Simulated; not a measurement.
# Cu2Yb2Ge2, r2SCAN: a self-consistent calculation at fixed positions

Program: an electronic-structure code (development build), plane waves with its own PAW datasets. The cell matches entry 1535248 of the Crystallography Open Database, at 1.035 times its volume per atom.

## Input

Lengths are in Å, energies in eV and positions fractional. Keys for the starting density, mixing and convergence are left out.

```yaml
crystal:
  lattice:
    - [2.130977, 3.690956, 0.0]
    - [-2.130977, 3.690956, 0.0]
    - [0.0, 0.0, 7.119777]
  atoms:
    - { symbol: Cu, position: [0.3333, 0.3334, 0.7119] }
    - { symbol: Cu, position: [0.6666, 0.6667, 0.2119] }
    - { symbol: Yb, position: [0.0, 0.0, 0.0] }
    - { symbol: Yb, position: [0.0, 0.0, 0.5] }
    - { symbol: Ge, position: [0.3333, 0.3334, 0.2752] }
    - { symbol: Ge, position: [0.6666, 0.6667, 0.7752] }
kpoints:
  mp_grid: { grid: [5, 5, 3], shift: [0.0, 0.0, 0.0] }
magnetization:
  spin_polarized: false
scf:
  occupations: { method: fermi_dirac, width: 0.0979 }
  lower_state_search: standard
hamiltonian:
  pseudopotentials: { kind: paw }
  xc: r2scan
basis:
  ecutwfc: 500
```

## Result

- Free energy: -49483.5980 eV per cell, -8247.2663 eV per atom (its zero depends on the PAW datasets)
- Energy extrapolated to zero smearing: -49483.4505 eV per cell
- Valence electrons: 114
- k-points at the start of the run: 24
- Spin: not polarised

Electrons near each atom are the smooth valence density's integral over a sphere (radii in Å: Cu 1.40, Yb 1.40, Ge 1.40). The spheres may overlap, only waves up to 11 Å⁻¹ are summed, and the values aren't ionic charges.

| Atom | Electrons |
|---|---|
| Cu 1 | 18.76 |
| Cu 2 | 18.76 |
| Yb 3 | 22.03 |
| Yb 4 | 22.03 |
| Ge 5 | 13.23 |
| Ge 6 | 13.23 |

Long-wave Fourier components of the smooth valence density, as its integral over the cell times exp(-iG·r), in electrons:

| h k l | d, Å | Re | Im |
|---|---|---|---|
| 1 0 0 | 3.691 | 9.88 | -0.01 |
| 0 1 0 | 3.691 | 9.88 | 0.01 |
| 1 1 0 | 3.691 | 9.90 | 0.00 |
| 0 0 2 | 3.560 | -12.0 | -7.77 |
| 1 0 1 | 3.277 | 8.03 | 9.06 |
| 1 0 -1 | 3.277 | -8.04 | 9.06 |
| 0 1 1 | 3.277 | 8.04 | 9.06 |
| 0 1 -1 | 3.277 | -8.03 | 9.06 |
| 1 1 1 | 3.277 | -8.04 | -9.06 |
| 1 1 -1 | 3.277 | 8.04 | -9.06 |
| 0 1 2 | 2.562 | 49.9 | 3.44 |
| 0 1 -2 | 2.562 | 49.9 | -3.45 |
| 1 0 2 | 2.562 | 49.9 | 3.45 |
| 1 0 -2 | 2.562 | 49.9 | -3.44 |

This state isn't known to be the ground state.
